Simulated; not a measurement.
# Mn4P6Ca4Cu2, a composed functional: a self-consistent calculation at fixed positions

Program: an electronic-structure code (development build), plane waves with its own PAW datasets. The cell is a known structure type with other elements put in, at an estimated volume. It was generated, and needn't be a real material.

## Input

Lengths are in Å, energies in eV and positions fractional. Keys for the starting density, mixing and convergence are left out.

```yaml
crystal:
  lattice:
    - [2.03172279, 3.51904598, 0.0]
    - [-2.03172279, 3.51904598, 0.0]
    - [0.0, 0.0, 21.54790528]
  atoms:
    - { symbol: Mn, position: [0.3333, 0.3334, 0.5421] }
    - { symbol: Mn, position: [0.6666, 0.6667, 0.0421] }
    - { symbol: Mn, position: [0.3333, 0.3334, 0.9579] }
    - { symbol: Mn, position: [0.6667, 0.6667, 0.4579] }
    - { symbol: P, position: [0.3333, 0.3334, 0.75] }
    - { symbol: P, position: [0.6666, 0.6667, 0.25] }
    - { symbol: Ca, position: [0.0, 0.0, 0.6582] }
    - { symbol: Ca, position: [0.0, 0.0, 0.1582] }
    - { symbol: Ca, position: [0.0, 0.0, 0.8418] }
    - { symbol: Ca, position: [0.0, 0.0, 0.3418] }
    - { symbol: P, position: [0.3333, 0.3334, 0.076] }
    - { symbol: P, position: [0.6666, 0.6667, 0.576] }
    - { symbol: P, position: [0.3333, 0.3334, 0.424] }
    - { symbol: P, position: [0.6667, 0.6667, 0.924] }
    - { symbol: Cu, position: [0.3333, 0.3334, 0.25] }
    - { symbol: Cu, position: [0.6666, 0.6667, 0.75] }
kpoints:
  mp_grid: { grid: [5, 5, 1], shift: [0.0, 0.0, 0.5] }
magnetization:
  spin_polarized: false
scf:
  occupations: { method: cold, width: 0.0339 }
  lower_state_search: "off"
hamiltonian:
  pseudopotentials: { kind: paw }
  xc:
    exchange: { pbe: { weight: 1.0, kappa: 1.237, mu: 0.2463 } }
    correlation: pbesol
basis:
  ecutwfc: 420
```

## Result

- Free energy: -40882.4728 eV per cell, -2555.1546 eV per atom (its zero depends on the PAW datasets)
- Energy extrapolated to zero smearing: -40882.4744 eV per cell
- Valence electrons: 168
- k-points at the start of the run: 13
- Spin: not polarised

Electrons near each atom are the smooth valence density's integral over a sphere (radii in Å: Mn 1.40, P 1.39, Ca 1.40, Cu 1.40). The spheres may overlap, only waves up to 11 Å⁻¹ are summed, and the values aren't ionic charges.

| Atom | Electrons |
|---|---|
| Mn 1 | 14.34 |
| Mn 2 | 14.34 |
| Mn 3 | 14.34 |
| Mn 4 | 14.34 |
| P 5 | 4.67 |
| P 6 | 4.67 |
| Ca 7 | 8.48 |
| Ca 8 | 8.48 |
| Ca 9 | 8.48 |
| Ca 10 | 8.48 |
| P 11 | 4.62 |
| P 12 | 4.62 |
| P 13 | 4.62 |
| P 14 | 4.62 |
| Cu 15 | 18.74 |
| Cu 16 | 18.74 |

Long-wave Fourier components of the smooth valence density, as its integral over the cell times exp(-iG·r), in electrons:

| h k l | d, Å | Re | Im |
|---|---|---|---|
| 0 0 2 | 10.774 | -0.77 | 0.00 |
| 0 0 4 | 5.387 | 41.6 | 0.00 |
| 0 0 6 | 3.591 | -22.5 | 0.00 |
| 0 1 0 | 3.519 | -20.2 | 0.01 |
| 1 0 0 | 3.519 | -20.2 | -0.01 |
| 1 1 0 | 3.519 | -20.2 | 0.00 |
| 0 1 1 | 3.473 | -16.0 | 0.01 |
| 0 1 -1 | 3.473 | 16.0 | -0.01 |
| 1 0 1 | 3.473 | -16.0 | -0.01 |
| 1 0 -1 | 3.473 | 16.0 | 0.00 |
| 1 1 1 | 3.473 | 16.0 | 0.00 |
| 1 1 -1 | 3.473 | -16.0 | 0.00 |
| 0 1 2 | 3.345 | -14.0 | 0.00 |
| 0 1 -2 | 3.345 | -14.0 | 0.00 |

This state isn't known to be the ground state.
